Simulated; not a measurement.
# Tb2Ge2S8K2, PBE: a self-consistent calculation at fixed positions

Program: an electronic-structure code (development build), plane waves with its own PAW datasets. The cell is strained, with displaced atoms. It was generated, and needn't be a real material.

## Input

Lengths are in Å, energies in eV and positions fractional. Keys for the starting density, mixing and convergence are left out.

```yaml
crystal:
  lattice:
    - [6.368416, 0.052604, 0.008252]
    - [0.054019, 6.627351, 0.02714]
    - [-2.610828, 0.011844, 8.178719]
  atoms:
    - { symbol: Tb, position: [0.240299, 0.140629, 0.56635] }
    - { symbol: Tb, position: [0.783374, 0.614674, 0.45813] }
    - { symbol: Ge, position: [0.197323, 0.584698, 0.333077] }
    - { symbol: Ge, position: [0.782543, 0.11795, 0.661171] }
    - { symbol: S, position: [0.000812, 0.869554, 0.290561] }
    - { symbol: S, position: [0.002106, 0.358629, 0.714059] }
    - { symbol: S, position: [0.019554, 0.863738, 0.709344] }
    - { symbol: S, position: [0.967796, 0.336463, 0.273274] }
    - { symbol: S, position: [0.586977, 0.11616, 0.841143] }
    - { symbol: S, position: [0.403712, 0.602018, 0.162487] }
    - { symbol: S, position: [0.604249, 0.050437, 0.428972] }
    - { symbol: S, position: [0.454964, 0.560882, 0.571535] }
    - { symbol: K, position: [0.25218, 0.126252, 0.074932] }
    - { symbol: K, position: [0.71621, 0.593591, 0.935622] }
kpoints:
  mp_grid: { grid: [3, 3, 3], shift: [0.0, 0.0, 0.5] }
magnetization:
  spin_polarized: false
scf:
  occupations: { method: fermi_dirac }
  lower_state_search: "off"
hamiltonian:
  pseudopotentials: { kind: paw }
  xc: pbe
basis:
  ecutwfc: 420
```

## Result

- Free energy: -38774.5330 eV per cell, -2769.6095 eV per atom (its zero depends on the PAW datasets)
- Energy extrapolated to zero smearing: -38773.6771 eV per cell
- Valence electrons: 132
- k-points at the start of the run: 14
- Spin: not polarised

Electrons near each atom are the smooth valence density's integral over a sphere (radii in Å: Tb 1.40, Ge 1.40, S 1.32, K 1.40). The spheres may overlap, only waves up to 11 Å⁻¹ are summed, and the values aren't ionic charges.

| Atom | Electrons |
|---|---|
| Tb 1 | 16.81 |
| Tb 2 | 16.86 |
| Ge 3 | 13.50 |
| Ge 4 | 13.84 |
| S 5 | 5.36 |
| S 6 | 5.55 |
| S 7 | 5.42 |
| S 8 | 5.41 |
| S 9 | 5.35 |
| S 10 | 5.31 |
| S 11 | 5.53 |
| S 12 | 5.44 |
| K 13 | 7.83 |
| K 14 | 7.82 |

Long-wave Fourier components of the smooth valence density, as its integral over the cell times exp(-iG·r), in electrons:

| h k l | d, Å | Re | Im |
|---|---|---|---|
| 0 0 1 | 8.182 | -40.2 | 1.64 |
| 0 1 0 | 6.627 | -3.69 | -5.95 |
| 1 0 0 | 6.069 | 11.9 | 1.59 |
| 1 0 -1 | 5.784 | 7.06 | 0.23 |
| 0 1 1 | 5.170 | 19.9 | 21.3 |
| 0 1 -1 | 5.129 | -17.9 | -20.0 |
| 1 1 0 | 4.516 | -11.4 | -5.90 |
| 1 -1 0 | 4.436 | 10.2 | -6.41 |
| 1 1 -1 | 4.383 | 4.12 | -5.03 |
| 1 -1 -1 | 4.333 | -4.74 | -2.07 |
| 1 0 1 | 4.292 | -24.3 | -4.77 |
| 0 0 2 | 4.091 | 6.56 | -4.79 |
| 1 0 -2 | 4.000 | -0.90 | 3.47 |
| 1 1 1 | 3.631 | 10.8 | 1.20 |

This state isn't known to be the ground state.
